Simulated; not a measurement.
# Li15Cl16, r2SCAN: a self-consistent calculation at fixed positions

Program: an electronic-structure code (development build), plane waves with its own PAW datasets. The cell is a crystal's, with a point defect. It was generated, and needn't be a real material.

## Input

Lengths are in Å, energies in eV and positions fractional. Keys for the starting density, mixing and convergence are left out.

```yaml
crystal:
  lattice:
    - [-5.11054046, 5.11054046, 5.11054046]
    - [5.11054046, -5.11054046, 5.11054046]
    - [5.11054046, 5.11054046, -5.11054046]
  atoms:
    - { symbol: Li, position: [0.0, 0.25, 0.75] }
    - { symbol: Li, position: [0.0, 0.5, 0.5] }
    - { symbol: Li, position: [0.0, 0.75, 0.25] }
    - { symbol: Li, position: [0.25, 0.0, 0.75] }
    - { symbol: Li, position: [0.25, 0.25, 0.5] }
    - { symbol: Li, position: [0.25, 0.5, 0.25] }
    - { symbol: Li, position: [0.25, 0.75, 0.0] }
    - { symbol: Li, position: [0.5, 0.0, 0.5] }
    - { symbol: Li, position: [0.5, 0.25, 0.25] }
    - { symbol: Li, position: [0.5, 0.5, 0.0] }
    - { symbol: Li, position: [0.5, 0.75, 0.75] }
    - { symbol: Li, position: [0.75, 0.0, 0.25] }
    - { symbol: Li, position: [0.75, 0.25, 0.0] }
    - { symbol: Li, position: [0.75, 0.5, 0.75] }
    - { symbol: Li, position: [0.75, 0.75, 0.5] }
    - { symbol: Cl, position: [0.5, 0.5, 0.5] }
    - { symbol: Cl, position: [0.5, 0.75, 0.25] }
    - { symbol: Cl, position: [0.5, 0.0, 0.0] }
    - { symbol: Cl, position: [0.5, 0.25, 0.75] }
    - { symbol: Cl, position: [0.75, 0.5, 0.25] }
    - { symbol: Cl, position: [0.742778516, 0.742778516, 0.0], spin: 0.1667 }
    - { symbol: Cl, position: [0.742778516, 0.0, 0.742778516], spin: 0.1667 }
    - { symbol: Cl, position: [0.75, 0.25, 0.5] }
    - { symbol: Cl, position: [0.0, 0.5, 0.0] }
    - { symbol: Cl, position: [0.0, 0.742778516, 0.742778516], spin: 0.1667 }
    - { symbol: Cl, position: [0.0, 0.0, 0.5] }
    - { symbol: Cl, position: [0.0, 0.257221484, 0.257221484], spin: 0.1667 }
    - { symbol: Cl, position: [0.25, 0.5, 0.75] }
    - { symbol: Cl, position: [0.25, 0.75, 0.5] }
    - { symbol: Cl, position: [0.257221484, 0.0, 0.257221484], spin: 0.1667 }
    - { symbol: Cl, position: [0.257221484, 0.257221484, 0.0], spin: 0.1667 }
kpoints:
  mp_grid: { grid: [3, 3, 3], shift: [0.5, 0.5, 0.5] }
magnetization:
  spin_polarized: true
scf:
  occupations: { method: fermi_dirac }
hamiltonian:
  pseudopotentials: { kind: paw }
  xc: r2scan
basis:
  ecutwfc: 500
```

## Result

- Free energy: -20474.4336 eV per cell, -660.4656 eV per atom (its zero depends on the PAW datasets)
- Energy extrapolated to zero smearing: -20474.2679 eV per cell
- Valence electrons: 157
- k-points at the start of the run: 4
- Spin: collinear, with every site's spin moment under 0.01 μB

Electrons near each atom are the smooth valence density's integral over a sphere (radii in Å: Li 1.40, Cl 1.28). The spheres may overlap, only waves up to 11 Å⁻¹ are summed, and the values aren't ionic charges.

| Atom | Electrons |
|---|---|
| Li 1 | 2.65 |
| Li 2 | 2.73 |
| Li 3 | 2.65 |
| Li 4 | 2.65 |
| Li 5 | 2.65 |
| Li 6 | 2.65 |
| Li 7 | 2.65 |
| Li 8 | 2.73 |
| Li 9 | 2.65 |
| Li 10 | 2.73 |
| Li 11 | 2.65 |
| Li 12 | 2.65 |
| Li 13 | 2.65 |
| Li 14 | 2.65 |
| Li 15 | 2.65 |
| Cl 16 | 6.28 |
| Cl 17 | 6.28 |
| Cl 18 | 6.28 |
| Cl 19 | 6.28 |
| Cl 20 | 6.28 |
| Cl 21 | 6.24 |
| Cl 22 | 6.24 |
| Cl 23 | 6.28 |
| Cl 24 | 6.28 |
| Cl 25 | 6.24 |
| Cl 26 | 6.28 |
| Cl 27 | 6.24 |
| Cl 28 | 6.28 |
| Cl 29 | 6.28 |
| Cl 30 | 6.24 |
| Cl 31 | 6.24 |

Long-wave Fourier components of the smooth valence density, as its integral over the cell times exp(-iG·r), in electrons:

| h k l | d, Å | Re | Im |
|---|---|---|---|
| 0 0 1 | 7.227 | -3.67 | 0.00 |
| 0 1 0 | 7.227 | -3.67 | 0.00 |
| 0 1 -1 | 7.227 | -3.67 | 0.00 |
| 1 0 0 | 7.227 | -3.67 | 0.00 |
| 1 0 -1 | 7.227 | -3.67 | 0.00 |
| 1 -1 0 | 7.227 | -3.67 | 0.00 |
| 1 1 -1 | 5.111 | -2.15 | 0.00 |
| 1 -1 1 | 5.111 | -2.15 | 0.00 |
| 1 -1 -1 | 5.111 | -2.15 | 0.00 |
| 0 1 1 | 4.173 | -2.99 | 0.00 |
| 0 1 -2 | 4.173 | -2.99 | 0.00 |
| 0 2 -1 | 4.173 | -2.99 | 0.00 |
| 1 0 1 | 4.173 | -2.99 | 0.00 |
| 1 0 -2 | 4.173 | -2.99 | 0.00 |

This state isn't known to be the ground state.
